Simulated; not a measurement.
# La2Bi4O8I2, PBE: a self-consistent calculation at fixed positions

Program: an electronic-structure code (development build), plane waves with its own PAW datasets. The cell is strained, with displaced atoms. It was generated, and needn't be a real material.

## Input

Lengths are in Å, energies in eV and positions fractional. Keys for the starting density, mixing and convergence are left out.

```yaml
crystal:
  lattice:
    - [7.964769, 0.082151, 0.000673]
    - [0.041075, 4.113028, 0.031071]
    - [0.000812, 0.074986, 10.031467]
  atoms:
    - { symbol: La, position: [0.005136, 0.986221, 0.003742] }
    - { symbol: La, position: [0.497893, 0.010114, 0.980803] }
    - { symbol: Bi, position: [0.2496, 0.468989, 0.736672] }
    - { symbol: Bi, position: [0.751597, 0.516465, 0.734912] }
    - { symbol: Bi, position: [0.253139, 0.510158, 0.268515] }
    - { symbol: Bi, position: [0.746378, 0.478996, 0.268498] }
    - { symbol: O, position: [0.251809, 0.973812, 0.844882] }
    - { symbol: O, position: [0.73961, 0.026966, 0.840523] }
    - { symbol: O, position: [0.000689, 0.495538, 0.835154] }
    - { symbol: O, position: [0.487628, 0.516995, 0.839008] }
    - { symbol: O, position: [0.251438, 0.039307, 0.148359] }
    - { symbol: O, position: [0.739339, 0.022922, 0.154816] }
    - { symbol: O, position: [0.989786, 0.514843, 0.156956] }
    - { symbol: O, position: [0.499221, 0.51511, 0.152605] }
    - { symbol: I, position: [0.981894, 0.987384, 0.503757] }
    - { symbol: I, position: [0.502756, 0.976396, 0.501122] }
kpoints:
  mp_grid: { grid: [3, 5, 2], shift: [0.0, 0.5, 0.5] }
magnetization:
  spin_polarized: false
scf:
  occupations: { method: fermi_dirac }
  lower_state_search: "off"
hamiltonian:
  pseudopotentials: { kind: paw }
  xc: pbe
basis:
  ecutwfc: 420
```

## Result

- Free energy: -81661.2096 eV per cell, -5103.8256 eV per atom (its zero depends on the PAW datasets)
- Energy extrapolated to zero smearing: -81661.2095 eV per cell
- Valence electrons: 164
- k-points at the start of the run: 15
- Spin: not polarised

Electrons near each atom are the smooth valence density's integral over a sphere (radii in Å: La 1.40, Bi 1.40, O 0.95, I 1.40). The spheres may overlap, only waves up to 11 Å⁻¹ are summed, and the values aren't ionic charges.

| Atom | Electrons |
|---|---|
| La 1 | 8.15 |
| La 2 | 8.22 |
| Bi 3 | 12.69 |
| Bi 4 | 12.63 |
| Bi 5 | 12.56 |
| Bi 6 | 12.64 |
| O 7 | 5.66 |
| O 8 | 5.64 |
| O 9 | 5.65 |
| O 10 | 5.68 |
| O 11 | 5.61 |
| O 12 | 5.61 |
| O 13 | 5.63 |
| O 14 | 5.60 |
| I 15 | 15.10 |
| I 16 | 15.10 |

Long-wave Fourier components of the smooth valence density, as the integral over the cell of the density times exp(-iG·r), in electrons:

| h k l | d, Å | Re | Im |
|---|---|---|---|
| 0 0 1 | 10.031 | 7.70 | 2.04 |
| 1 0 0 | 7.964 | -1.42 | 1.49 |
| 1 0 -1 | 6.237 | -1.33 | -2.59 |
| 1 0 1 | 6.237 | 0.18 | -3.11 |
| 0 0 2 | 5.015 | -19.6 | 0.90 |
| 1 0 -2 | 4.244 | -0.78 | 3.13 |
| 1 0 2 | 4.244 | 1.11 | -1.51 |
| 0 1 0 | 4.112 | -2.89 | 0.75 |
| 2 0 0 | 3.982 | -3.14 | 2.55 |
| 0 1 1 | 3.825 | -9.13 | -1.97 |
| 0 1 -1 | 3.785 | -7.39 | -3.87 |
| 2 0 -1 | 3.701 | -8.53 | -3.18 |
| 2 0 1 | 3.701 | -9.23 | -1.41 |
| 1 1 0 | 3.684 | -0.42 | 0.86 |

This state isn't known to be the ground state.
